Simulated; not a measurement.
# Pt8Al15, r2SCAN: a self-consistent calculation at fixed positions

Program: an electronic-structure code (development build), plane waves with its own PAW datasets. The cell is a crystal's, with a point defect. It was generated, and needn't be a real material.

## Input

Lengths are in Å, energies in eV and positions fractional. Keys for the starting density, mixing and convergence are left out.

```yaml
crystal:
  lattice:
    - [-0.029974, 6.134396, 5.896784]
    - [8.839662, -0.064656, 2.968087]
    - [5.856698, -0.099813, -5.826945]
  atoms:
    - { symbol: Pt, position: [0.997268, 0.997243, 0.986819] }
    - { symbol: Pt, position: [0.491873, 0.008755, 0.990369] }
    - { symbol: Pt, position: [0.004528, 0.002696, 0.509171] }
    - { symbol: Pt, position: [0.013675, 0.47886, 0.271875] }
    - { symbol: Pt, position: [0.496356, 0.99927, 0.48867] }
    - { symbol: Pt, position: [0.493477, 0.501796, 0.249304] }
    - { symbol: Pt, position: [0.007354, 0.494373, 0.756967] }
    - { symbol: Pt, position: [0.487544, 0.497598, 0.748416] }
    - { symbol: Al, position: [0.240451, 0.144872, 0.039411] }
    - { symbol: Al, position: [0.765508, 0.115009, 0.085269] }
    - { symbol: Al, position: [0.241614, 0.129052, 0.563563] }
    - { symbol: Al, position: [0.248569, 0.62872, 0.311133] }
    - { symbol: Al, position: [0.747128, 0.116395, 0.55069] }
    - { symbol: Al, position: [0.736741, 0.639034, 0.300402] }
    - { symbol: Al, position: [0.25277, 0.621084, 0.814497] }
    - { symbol: Al, position: [0.748805, 0.635886, 0.805679] }
    - { symbol: Al, position: [0.768635, 0.374044, 0.20074] }
    - { symbol: Al, position: [0.741344, 0.384297, 0.682546] }
    - { symbol: Al, position: [0.738899, 0.878679, 0.433418] }
    - { symbol: Al, position: [0.248021, 0.375689, 0.677315] }
    - { symbol: Al, position: [0.239963, 0.882516, 0.428068] }
    - { symbol: Al, position: [0.739715, 0.867461, 0.934195] }
    - { symbol: Al, position: [0.248128, 0.877711, 0.92952] }
kpoints:
  mp_grid: { grid: [3, 3, 4], shift: [0.5, 0.5, 0.5] }
magnetization:
  spin_polarized: false
scf:
  occupations: { method: cold, width: 0.0254 }
  lower_state_search: "off"
hamiltonian:
  pseudopotentials: { kind: paw }
  xc: r2scan
basis:
  ecutwfc: 500
```

## Result

- Free energy: -108419.7920 eV per cell, -4713.9040 eV per atom (its zero depends on the PAW datasets)
- Energy extrapolated to zero smearing: -108419.7918 eV per cell
- Valence electrons: 189
- k-points at the start of the run: 18
- Spin: not polarised

Electrons near each atom are the smooth valence density's integral over a sphere (radii in Å: Pt 1.40, Al 1.40). The spheres may overlap, only waves up to 11 Å⁻¹ are summed, and the values aren't ionic charges.

| Atom | Electrons |
|---|---|
| Pt 1 | 17.26 |
| Pt 2 | 17.38 |
| Pt 3 | 17.42 |
| Pt 4 | 17.32 |
| Pt 5 | 17.27 |
| Pt 6 | 17.20 |
| Pt 7 | 17.23 |
| Pt 8 | 17.30 |
| Al 9 | 2.28 |
| Al 10 | 2.19 |
| Al 11 | 2.39 |
| Al 12 | 2.22 |
| Al 13 | 2.27 |
| Al 14 | 2.16 |
| Al 15 | 2.22 |
| Al 16 | 2.15 |
| Al 17 | 2.27 |
| Al 18 | 2.15 |
| Al 19 | 2.27 |
| Al 20 | 2.42 |
| Al 21 | 2.18 |
| Al 22 | 2.15 |
| Al 23 | 2.36 |

Long-wave Fourier components of the smooth valence density, as its integral over the cell times exp(-iG·r), in electrons:

| h k l | d, Å | Re | Im |
|---|---|---|---|
| 1 0 -1 | 7.108 | -3.96 | -1.43 |
| 0 1 1 | 7.051 | 2.11 | 1.01 |
| 0 1 0 | 6.892 | 1.85 | -1.91 |
| 1 1 0 | 6.870 | 0.83 | -0.86 |
| 1 0 0 | 6.090 | 0.24 | -3.46 |
| 1 -1 -1 | 5.539 | -0.37 | -5.55 |
| 0 0 1 | 5.412 | -2.49 | 3.50 |
| 0 2 1 | 4.555 | -1.23 | 0.76 |
| 1 1 -1 | 4.513 | 3.83 | 0.44 |
| 1 2 0 | 4.169 | -1.31 | 1.40 |
| 1 -1 -2 | 4.130 | 1.04 | 1.16 |
| 2 0 -1 | 4.105 | 1.12 | 1.92 |
| 1 1 1 | 4.030 | -1.07 | 1.90 |
| 2 1 -1 | 4.021 | 0.84 | -0.86 |

This state isn't known to be the ground state.
